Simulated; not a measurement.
# Cl2O2Sc2, r2SCAN: a self-consistent calculation at fixed positions

Program: an electronic-structure code (development build), plane waves with its own PAW datasets. The cell is a known structure type with other elements put in, at an estimated volume. It was generated, and needn't be a real material.

## Input

Lengths are in Å, energies in eV and positions fractional. Keys for the starting density, mixing and convergence are left out.

```yaml
crystal:
  lattice:
    - [3.460495, 0.0, 0.0]
    - [0.0, 3.854058, 0.0]
    - [0.0, 0.0, 8.479455]
  atoms:
    - { symbol: Cl, position: [0.25, 0.25, 0.16758] }
    - { symbol: Cl, position: [0.75, 0.75, 0.83242] }
    - { symbol: O, position: [0.75, 0.75, 0.4679] }
    - { symbol: O, position: [0.25, 0.25, 0.5321] }
    - { symbol: Sc, position: [0.75, 0.25, 0.39341] }
    - { symbol: Sc, position: [0.25, 0.75, 0.60659] }
kpoints:
  mp_grid: { grid: [5, 5, 2], shift: [0.5, 0.0, 0.0] }
magnetization:
  spin_polarized: false
scf:
  occupations: { method: fermi_dirac }
  lower_state_search: "off"
hamiltonian:
  pseudopotentials: { kind: paw }
  xc: r2scan
basis:
  ecutwfc: 500
```

## Result

- Free energy: -7599.6701 eV per cell, -1266.6117 eV per atom (its zero depends on the PAW datasets)
- Energy extrapolated to zero smearing: -7599.6701 eV per cell
- Valence electrons: 48
- k-points at the start of the run: 18
- Spin: not polarised

Electrons near each atom are the smooth valence density's integral over a sphere (radii in Å: Cl 1.28, O 0.95, Sc 1.40). The spheres may overlap, only waves up to 11 Å⁻¹ are summed, and the values aren't ionic charges.

| Atom | Electrons |
|---|---|
| Cl 1 | 6.23 |
| Cl 2 | 6.23 |
| O 3 | 5.85 |
| O 4 | 5.85 |
| Sc 5 | 9.99 |
| Sc 6 | 9.99 |

Long-wave Fourier components of the smooth valence density, as its integral over the cell times exp(-iG·r), in electrons:

| h k l | d, Å | Re | Im |
|---|---|---|---|
| 0 0 1 | 8.479 | -20.6 | 0.00 |
| 0 0 2 | 4.240 | 8.26 | 0.00 |
| 0 1 1 | 3.509 | -14.2 | 0.00 |
| 0 1 -1 | 3.509 | 14.2 | 0.00 |
| 1 0 1 | 3.204 | 3.26 | 0.00 |
| 1 0 -1 | 3.204 | -3.26 | 0.00 |
| 0 1 2 | 2.852 | 2.78 | 0.00 |
| 0 1 -2 | 2.852 | -2.78 | 0.00 |
| 0 0 3 | 2.826 | -8.71 | 0.00 |
| 1 0 2 | 2.681 | -19.4 | 0.00 |
| 1 0 -2 | 2.681 | 19.4 | 0.00 |
| 1 1 0 | 2.575 | -2.68 | 0.00 |
| 1 -1 0 | 2.575 | 2.68 | 0.00 |
| 1 1 1 | 2.464 | -2.87 | 0.00 |

This state isn't known to be the ground state.
